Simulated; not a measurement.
# Ca2Ag2, PBE: a self-consistent calculation at fixed positions

Program: an electronic-structure code (development build), plane waves with its own PAW datasets. The cell matches entry 1509163 of the Crystallography Open Database, at 1.009 times its volume per atom.

## Input

Lengths are in Å, energies in eV and positions fractional. Keys for the starting density, mixing and convergence are left out.

```yaml
crystal:
  lattice:
    - [4.070582, 0.0, 0.0]
    - [2.035291, -5.746262, 0.0]
    - [0.0, 0.0, -4.66843]
  atoms:
    - { symbol: Ca, position: [0.1424, 0.7152, 0.75] }
    - { symbol: Ca, position: [0.8576, 0.2848, 0.25] }
    - { symbol: Ag, position: [0.426, 0.148, 0.75] }
    - { symbol: Ag, position: [0.574, 0.852, 0.25] }
kpoints:
  mp_grid: { grid: [5, 3, 4], shift: [0.5, 0.5, 0.0] }
magnetization:
  spin_polarized: false
scf:
  occupations: { method: fermi_dirac }
  lower_state_search: "off"
hamiltonian:
  pseudopotentials: { kind: paw }
  xc: pbe
basis:
  ecutwfc: 420
```

## Result

- Free energy: -18816.2225 eV per cell, -4704.0556 eV per atom (its zero depends on the PAW datasets)
- Energy extrapolated to zero smearing: -18816.1830 eV per cell
- Valence electrons: 58
- k-points at the start of the run: 24
- Spin: not polarised

Electrons near each atom are the smooth valence density's integral over a sphere (radii in Å: Ca 1.40, Ag 1.40). The spheres may overlap, only waves up to 11 Å⁻¹ are summed, and the values aren't ionic charges.

| Atom | Electrons |
|---|---|
| Ca 1 | 8.38 |
| Ca 2 | 8.38 |
| Ag 3 | 18.07 |
| Ag 4 | 18.07 |

Long-wave Fourier components of the smooth valence density, as its integral over the cell times exp(-iG·r), in electrons:

| h k l | d, Å | Re | Im |
|---|---|---|---|
| 0 1 0 | 5.746 | 16.7 | 0.00 |
| 1 0 0 | 3.837 | -17.9 | 0.00 |
| 1 1 0 | 3.837 | -17.9 | 0.00 |
| 0 1 1 | 3.623 | 10.3 | 0.00 |
| 0 1 -1 | 3.623 | -10.3 | 0.00 |
| 1 0 1 | 2.964 | 19.8 | 0.00 |
| 1 0 -1 | 2.964 | -19.8 | 0.00 |
| 1 1 1 | 2.964 | -19.8 | 0.00 |
| 1 1 -1 | 2.964 | 19.8 | 0.00 |
| 0 2 0 | 2.873 | -16.8 | 0.00 |
| 1 2 0 | 2.790 | -13.5 | 0.00 |
| 1 -1 0 | 2.790 | -13.5 | 0.00 |
| 0 2 1 | 2.447 | 24.1 | 0.00 |
| 0 2 -1 | 2.447 | -24.1 | 0.00 |

This state isn't known to be the ground state.
